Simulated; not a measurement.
# HfK2Cl6, a composed functional: a self-consistent calculation at fixed positions

Program: an electronic-structure code (development build), plane waves with its own PAW datasets. The cell is a known structure type with other elements put in, then strained and with its atoms displaced. It was generated, and needn't be a real material.

## Input

Lengths are in Å, energies in eV and positions fractional. Keys for the starting density, mixing and convergence are left out.

```yaml
crystal:
  lattice:
    - [3.617333, 6.12616, 0.081475]
    - [-3.678145, 6.16127, 0.058549]
    - [0.017939, 0.063257, 5.65869]
  atoms:
    - { symbol: Hf, position: [0.985335, 0.004658, 0.010902] }
    - { symbol: K, position: [0.312303, 0.349127, 0.707513] }
    - { symbol: K, position: [0.675414, 0.66838, 0.295491] }
    - { symbol: Cl, position: [0.175944, 0.677253, 0.181897] }
    - { symbol: Cl, position: [0.16908, 0.178171, 0.183709] }
    - { symbol: Cl, position: [0.693528, 0.138411, 0.201441] }
    - { symbol: Cl, position: [0.831449, 0.338766, 0.79551] }
    - { symbol: Cl, position: [0.312159, 0.853411, 0.818086] }
    - { symbol: Cl, position: [0.842114, 0.846572, 0.831132] }
kpoints:
  mp_grid: { grid: [3, 3, 3], shift: [0.0, 0.0, 0.5] }
magnetization:
  spin_polarized: false
scf:
  occupations: { method: fermi_dirac, width: 0.0248 }
  lower_state_search: "off"
hamiltonian:
  pseudopotentials: { kind: paw }
  xc: { exchange: { slater: 0.3, rpw86: 0.7 }, correlation: lyp }
basis:
  ecutwfc: 420
```

## Result

- Free energy: -25194.1678 eV per cell, -2799.3520 eV per atom (its zero depends on the PAW datasets)
- Energy extrapolated to zero smearing: -25194.1678 eV per cell
- Valence electrons: 86
- k-points at the start of the run: 14
- Spin: not polarised

Electrons near each atom are the smooth valence density's integral over a sphere (radii in Å: Hf 1.40, K 1.40, Cl 1.28). The spheres may overlap, only waves up to 11 Å⁻¹ are summed, and the values aren't ionic charges.

| Atom | Electrons |
|---|---|
| Hf 1 | 24.84 |
| K 2 | 7.76 |
| K 3 | 7.76 |
| Cl 4 | 6.35 |
| Cl 5 | 6.28 |
| Cl 6 | 6.50 |
| Cl 7 | 6.27 |
| Cl 8 | 6.35 |
| Cl 9 | 6.47 |

Long-wave Fourier components of the smooth valence density, as its integral over the cell times exp(-iG·r), in electrons:

| h k l | d, Å | Re | Im |
|---|---|---|---|
| 0 1 0 | 6.300 | 22.8 | -0.24 |
| 1 0 0 | 6.245 | 24.3 | 1.49 |
| 1 1 0 | 6.142 | 21.7 | 1.64 |
| 0 0 1 | 5.657 | 32.0 | -1.68 |
| 1 0 1 | 4.229 | 28.5 | 0.34 |
| 0 1 1 | 4.222 | 28.6 | -1.79 |
| 1 1 1 | 4.209 | 21.9 | 1.22 |
| 0 1 -1 | 4.197 | 21.7 | 2.90 |
| 1 0 -1 | 4.158 | 20.3 | 1.66 |
| 1 1 -1 | 4.115 | 25.8 | 2.56 |
| 1 -1 0 | 3.648 | 22.2 | 3.94 |
| 1 2 0 | 3.586 | 22.0 | 2.90 |
| 2 1 0 | 3.556 | 21.6 | 3.84 |
| 0 2 0 | 3.150 | 4.15 | 0.38 |

This state isn't known to be the ground state.
